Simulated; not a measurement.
# O4C4H2Zr2, PBE: a self-consistent calculation at fixed positions

Program: an electronic-structure code (development build), plane waves with its own PAW datasets. The cell is a known structure type with other elements put in, then strained and with its atoms displaced. It was generated, and needn't be a real material.

## Input

Lengths are in Å, energies in eV and positions fractional. Keys for the starting density, mixing and convergence are left out.

```yaml
crystal:
  lattice:
    - [3.345265, -0.083435, 0.018349]
    - [0.848618, 5.265312, 0.010068]
    - [0.440178, 1.807385, 7.470053]
  atoms:
    - { symbol: O, position: [0.892719, 0.813826, 0.722786] }
    - { symbol: O, position: [0.109228, 0.188527, 0.282644] }
    - { symbol: O, position: [0.590023, 0.274174, 0.642187] }
    - { symbol: O, position: [0.412698, 0.728314, 0.353081] }
    - { symbol: C, position: [0.807344, 0.06197, 0.748122] }
    - { symbol: C, position: [0.196937, 0.941409, 0.245191] }
    - { symbol: C, position: [0.905537, 0.109711, 0.935585] }
    - { symbol: C, position: [0.073075, 0.894176, 0.065672] }
    - { symbol: H, position: [0.853285, 0.327067, 0.942885] }
    - { symbol: H, position: [0.14159, 0.679307, 0.049671] }
    - { symbol: Zr, position: [0.443634, 0.679583, 0.624233] }
    - { symbol: Zr, position: [0.537573, 0.325473, 0.375265] }
kpoints:
  mp_grid: { grid: [5, 4, 3], shift: [0.5, 0.5, 0.5] }
magnetization:
  spin_polarized: false
scf:
  occupations: { method: fermi_dirac }
  lower_state_search: "off"
hamiltonian:
  pseudopotentials: { kind: paw }
  xc: pbe
basis:
  ecutwfc: 420
```

## Result

- Free energy: -11667.9098 eV per cell, -972.3258 eV per atom (its zero depends on the PAW datasets)
- Energy extrapolated to zero smearing: -11667.8331 eV per cell
- Valence electrons: 66
- k-points at the start of the run: 30
- Spin: not polarised

Electrons near each atom are the smooth valence density's integral over a sphere (radii in Å: O 0.95, C 1.06, H 0.66, Zr 1.40). The spheres may overlap, only waves up to 11 Å⁻¹ are summed, and the values aren't ionic charges.

| Atom | Electrons |
|---|---|
| O 1 | 5.99 |
| O 2 | 5.97 |
| O 3 | 5.94 |
| O 4 | 5.93 |
| C 5 | 4.81 |
| C 6 | 4.74 |
| C 7 | 4.33 |
| C 8 | 4.35 |
| H 9 | 0.78 |
| H 10 | 0.77 |
| Zr 11 | 10.58 |
| Zr 12 | 10.68 |

Long-wave Fourier components of the smooth valence density, as its integral over the cell times exp(-iG·r), in electrons:

| h k l | d, Å | Re | Im |
|---|---|---|---|
| 0 0 1 | 7.466 | -15.5 | -0.07 |
| 0 1 0 | 5.133 | 5.01 | -0.01 |
| 0 1 1 | 4.795 | 2.04 | 0.31 |
| 0 1 -1 | 3.827 | 15.4 | 0.08 |
| 0 0 2 | 3.733 | -11.6 | 0.05 |
| 0 1 2 | 3.432 | 4.41 | -0.59 |
| 1 0 0 | 3.315 | -6.42 | -0.46 |
| 1 0 1 | 3.058 | 4.09 | 1.00 |
| 1 0 -1 | 3.002 | 27.8 | 0.36 |
| 1 1 0 | 2.958 | 18.8 | 0.46 |
| 1 1 1 | 2.913 | -13.8 | 0.52 |
| 0 1 -2 | 2.727 | -11.6 | -0.02 |
| 1 -1 0 | 2.639 | 5.84 | 0.21 |
| 0 2 1 | 2.627 | 12.4 | -0.22 |

This state isn't known to be the ground state.
